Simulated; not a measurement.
# I2Nd, PBE: a self-consistent calculation at fixed positions

Program: an electronic-structure code (development build), plane waves with its own PAW datasets. The cell is a crystal's, with a point defect. It was generated, and needn't be a real material.

## Input

Lengths are in Å, energies in eV and positions fractional. Keys for the starting density, mixing and convergence are left out.

```yaml
crystal:
  lattice:
    - [2.376257, 4.003891, 0.073229]
    - [-2.475677, 4.061291, 0.085087]
    - [-0.018423, 0.142003, 7.133841]
  atoms:
    - { symbol: I, position: [0.926997, 0.069316, 0.020219] }
    - { symbol: Nd, position: [0.328976, 0.307436, 0.263762], spin: 3.0 }
    - { symbol: I, position: [0.603466, 0.698779, 0.806898] }
kpoints:
  mp_grid: { grid: [5, 4, 3], shift: [0.0, 0.0, 0.5] }
magnetization:
  spin_polarized: true
scf:
  occupations: { method: gaussian, width: 0.0586 }
hamiltonian:
  pseudopotentials: { kind: paw }
  xc: pbe
basis:
  ecutwfc: 420
```

## Result

- Free energy: -22357.5743 eV per cell, -7452.5248 eV per atom (its zero depends on the PAW datasets)
- Energy extrapolated to zero smearing: -22357.5727 eV per cell
- Valence electrons: 48
- k-points at the start of the run: 31
- Spin: collinear
- Total spin moment of the cell: about 4.0 μB

Electrons near each atom are the smooth valence density's integral over a sphere (radii in Å: I 1.40, Nd 1.40). The spheres may overlap, only waves up to 11 Å⁻¹ are summed, and the values aren't ionic charges. The spin moments are the program's own, from other spheres that don't overlap.

| Atom | Electrons | Spin moment, μB |
|---|---|---|
| I 1 | 15.17 | -0.04 |
| Nd 2 | 11.54 | 3.70 |
| I 3 | 15.13 | -0.03 |

Long-wave Fourier components of the smooth valence density, as its integral over the cell times exp(-iG·r), in electrons:

| h k l | d, Å | Re | Im |
|---|---|---|---|
| 0 0 1 | 7.130 | 19.6 | 0.80 |
| 0 1 0 | 4.201 | 4.31 | -1.71 |
| 1 0 0 | 4.113 | -3.04 | 5.43 |
| 1 1 0 | 4.029 | 2.66 | -4.92 |
| 0 1 1 | 3.658 | -9.28 | -2.46 |
| 1 0 1 | 3.588 | -5.52 | 1.88 |
| 0 1 -1 | 3.581 | 27.9 | 1.64 |
| 1 1 1 | 3.569 | 26.9 | -3.90 |
| 0 0 2 | 3.565 | -5.71 | 5.72 |
| 1 0 -1 | 3.537 | 20.1 | 14.3 |
| 1 1 -1 | 3.450 | -5.56 | -4.07 |
| 0 1 2 | 2.751 | 6.65 | -9.38 |
| 1 1 2 | 2.724 | 20.0 | -2.80 |
| 1 0 2 | 2.716 | 14.6 | -2.52 |

This state isn't known to be the ground state. An open f shell has many self-consistent states, and a run often ends in a higher one.
